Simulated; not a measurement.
# O10La3Re2, a composed functional: a self-consistent calculation at fixed positions

Program: an electronic-structure code (development build), plane waves with its own PAW datasets. The cell is disordered. It was generated, and needn't be a real material.

## Input

Lengths are in Å, energies in eV and positions fractional. Keys for the starting density, mixing and convergence are left out.

```yaml
crystal:
  lattice:
    - [5.529154, 0.310243, 0.985533]
    - [-0.076753, 6.881569, 0.400561]
    - [-0.404304, 0.595976, 5.311855]
  atoms:
    - { symbol: O, position: [0.464411, 0.599199, 0.659069] }
    - { symbol: O, position: [0.312681, 0.804859, 0.530034] }
    - { symbol: O, position: [0.428994, 0.822487, 0.815736] }
    - { symbol: O, position: [0.657018, 0.160414, 0.578552] }
    - { symbol: La, position: [0.477783, 0.244176, 0.063417] }
    - { symbol: La, position: [0.763393, 0.842568, 0.402991] }
    - { symbol: O, position: [0.656689, 0.970507, 0.82485] }
    - { symbol: O, position: [0.929752, 0.16692, 0.086837] }
    - { symbol: O, position: [0.113776, 0.073224, 0.313599] }
    - { symbol: O, position: [0.274652, 0.586889, 0.061203] }
    - { symbol: La, position: [0.046782, 0.323391, 0.618662] }
    - { symbol: Re, position: [0.892862, 0.511084, 0.092624] }
    - { symbol: Re, position: [0.037256, 0.882995, 0.864635] }
    - { symbol: O, position: [0.497376, 0.372389, 0.580122] }
    - { symbol: O, position: [0.313055, 0.772012, 0.223154] }
kpoints:
  mp_grid: { grid: [3, 3, 4], shift: [0.5, 0.5, 0.5] }
magnetization:
  spin_polarized: false
scf:
  occupations: { method: fermi_dirac }
  lower_state_search: "off"
hamiltonian:
  pseudopotentials: { kind: paw }
  xc: { exchange: { b88: 0.81, rpbe: 0.19 }, correlation: lyp }
basis:
  ecutwfc: 420
```

## Result

- Free energy: -46244.7225 eV per cell, -3082.9815 eV per atom (its zero depends on the PAW datasets)
- Energy extrapolated to zero smearing: -46244.5276 eV per cell
- Valence electrons: 123
- k-points at the start of the run: 18
- Spin: not polarised

Electrons near each atom are the smooth valence density's integral over a sphere (radii in Å: O 0.95, La 1.40, Re 1.40). The spheres may overlap, only waves up to 11 Å⁻¹ are summed, and the values aren't ionic charges.

| Atom | Electrons |
|---|---|
| O 1 | 5.51 |
| O 2 | 5.50 |
| O 3 | 5.53 |
| O 4 | 5.59 |
| La 5 | 8.23 |
| La 6 | 8.29 |
| O 7 | 5.58 |
| O 8 | 5.58 |
| O 9 | 5.55 |
| O 10 | 5.50 |
| La 11 | 8.30 |
| Re 12 | 13.52 |
| Re 13 | 13.41 |
| O 14 | 5.56 |
| O 15 | 5.45 |

Long-wave Fourier components of the smooth valence density, as the integral over the cell of the density times exp(-iG·r), in electrons:

| h k l | d, Å | Re | Im |
|---|---|---|---|
| 0 1 0 | 6.789 | 6.05 | 7.53 |
| 1 0 0 | 5.590 | 4.55 | -1.85 |
| 0 0 1 | 5.258 | 8.63 | 5.53 |
| 0 1 1 | 4.534 | -7.31 | 9.31 |
| 1 1 0 | 4.396 | 14.4 | -0.21 |
| 1 -1 0 | 4.239 | -7.23 | 4.73 |
| 1 0 1 | 4.032 | 12.6 | -9.70 |
| 0 1 -1 | 3.860 | 0.25 | -2.90 |
| 1 1 1 | 3.726 | -8.65 | 8.95 |
| 1 0 -1 | 3.655 | 14.1 | 9.65 |
| 0 2 0 | 3.395 | -4.12 | 9.50 |
| 1 -1 -1 | 3.347 | -1.62 | -8.68 |
| 1 -1 1 | 3.255 | -11.7 | -5.45 |
| 1 1 -1 | 3.103 | 4.67 | -2.91 |

This state isn't known to be the ground state.
